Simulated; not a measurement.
# Ir2Mo2, PBE: a self-consistent calculation at fixed positions

Program: an electronic-structure code (development build), plane waves with its own PAW datasets. The cell matches entry 1523679 of the Crystallography Open Database, at 1.034 times its volume per atom.

## Input

Lengths are in Å, energies in eV and positions fractional. Keys for the starting density, mixing and convergence are left out.

```yaml
crystal:
  lattice:
    - [4.478261, 0.0, 0.0]
    - [0.0, 2.782609, 0.0]
    - [0.0, 0.0, 4.857431]
  atoms:
    - { symbol: Ir, position: [0.25, 0.5, 0.667] }
    - { symbol: Ir, position: [0.75, 0.5, 0.333] }
    - { symbol: Mo, position: [0.25, 0.0, 0.167] }
    - { symbol: Mo, position: [0.75, 0.0, 0.833] }
kpoints:
  mp_grid: { grid: [4, 6, 4], shift: [0.5, 0.5, 0.5] }
magnetization:
  spin_polarized: false
scf:
  occupations: { method: fermi_dirac }
  lower_state_search: "off"
hamiltonian:
  pseudopotentials: { kind: paw }
  xc: pbe
basis:
  ecutwfc: 420
```

## Result

- Free energy: -33783.9767 eV per cell, -8445.9942 eV per atom (its zero depends on the PAW datasets)
- Energy extrapolated to zero smearing: -33783.9370 eV per cell
- Valence electrons: 62
- k-points at the start of the run: 12
- Spin: not polarised

Electrons near each atom are the smooth valence density's integral over a sphere (radii in Å: Ir 1.40, Mo 1.40). The spheres may overlap, only waves up to 11 Å⁻¹ are summed, and the values aren't ionic charges.

| Atom | Electrons |
|---|---|
| Ir 1 | 16.16 |
| Ir 2 | 16.16 |
| Mo 3 | 12.82 |
| Mo 4 | 12.82 |

Long-wave Fourier components of the smooth valence density, as its integral over the cell times exp(-iG·r), in electrons:

| h k l | d, Å | Re | Im |
|---|---|---|---|
| 0 0 1 | 4.857 | -2.71 | 0.00 |
| 1 0 1 | 3.292 | 4.14 | 0.00 |
| 1 0 -1 | 3.292 | -4.14 | 0.00 |
| 0 1 0 | 2.783 | -4.19 | 0.00 |
| 0 0 2 | 2.429 | -13.8 | 0.00 |
| 0 1 1 | 2.414 | 13.4 | 0.00 |
| 0 1 -1 | 2.414 | 13.4 | 0.00 |
| 2 0 0 | 2.239 | -24.0 | 0.00 |
| 1 0 2 | 2.135 | -19.3 | 0.00 |
| 1 0 -2 | 2.135 | 19.3 | 0.00 |
| 1 1 1 | 2.125 | -19.2 | 0.00 |
| 1 1 -1 | 2.125 | 19.2 | 0.00 |
| 1 -1 1 | 2.125 | -19.2 | 0.00 |
| 1 -1 -1 | 2.125 | 19.2 | 0.00 |

This state isn't known to be the ground state.
